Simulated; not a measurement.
# SrVO3, PBE: a self-consistent calculation at fixed positions

Program: an electronic-structure code (development build), plane waves with its own PAW datasets. The cell is strained, with displaced atoms. It was generated, and needn't be a real material.

## Input

Lengths are in Å, energies in eV and positions fractional. Keys for the starting density, mixing and convergence are left out.

```yaml
crystal:
  lattice:
    - [3.835692, -0.000325, -0.006163]
    - [-0.000325, 3.787684, 0.003361]
    - [-0.006163, 0.003361, 3.802844]
  atoms:
    - { symbol: Sr, position: [0.000214, 0.986685, 0.006751] }
    - { symbol: V, position: [0.483603, 0.491786, 0.50652] }
    - { symbol: O, position: [0.509023, 0.01442, 0.482666] }
    - { symbol: O, position: [0.996539, 0.488985, 0.485306] }
    - { symbol: O, position: [0.483856, 0.492826, 0.006995] }
kpoints:
  mp_grid: { grid: [5, 5, 5], shift: [0.5, 0.0, 0.0] }
magnetization:
  spin_polarized: true
  magnetic_field: 255.66
scf:
  occupations: { method: fermi_dirac }
hamiltonian:
  pseudopotentials: { kind: paw }
  xc: pbe
basis:
  ecutwfc: 420
```

## Result

- Free energy: -8165.0538 eV per cell, -1633.0108 eV per atom (its zero depends on the PAW datasets)
- Energy extrapolated to zero smearing: -8165.0286 eV per cell
- Valence electrons: 41
- k-points at the start of the run: 63
- Spin: collinear
- Total spin moment of the cell: about 0.6 μB

Electrons near each atom are the smooth valence density's integral over a sphere (radii in Å: Sr 1.40, V 1.40, O 0.95). The spheres may overlap, only waves up to 11 Å⁻¹ are summed, and the values aren't ionic charges. The spin moments are the program's own, from other spheres that don't overlap.

| Atom | Electrons | Spin moment, μB |
|---|---|---|
| Sr 1 | 8.12 | 0.00 |
| V 2 | 13.75 | 0.39 |
| O 3 | 5.77 | 0.01 |
| O 4 | 5.75 | -0.01 |
| O 5 | 5.76 | 0.01 |

Long-wave Fourier components of the smooth valence density, as its integral over the cell times exp(-iG·r), in electrons:

| h k l | d, Å | Re | Im |
|---|---|---|---|
| 1 0 0 | 3.836 | -8.54 | -1.11 |
| 0 0 1 | 3.803 | -8.56 | -1.11 |
| 0 1 0 | 3.788 | -8.62 | -1.04 |
| 1 0 -1 | 2.705 | 7.37 | 0.27 |
| 1 0 1 | 2.696 | 7.44 | -0.20 |
| 1 -1 0 | 2.695 | 7.40 | 0.34 |
| 1 1 0 | 2.695 | 7.34 | 2.36 |
| 0 1 1 | 2.686 | 7.34 | 0.84 |
| 0 1 -1 | 2.681 | 7.42 | 1.58 |
| 1 -1 -1 | 2.203 | 6.87 | -1.09 |
| 1 1 -1 | 2.200 | 6.82 | -1.12 |
| 1 1 1 | 2.198 | 6.84 | 0.23 |
| 1 -1 1 | 2.195 | 6.80 | 0.27 |
| 2 0 0 | 1.918 | 15.8 | 1.47 |

This state isn't known to be the ground state.
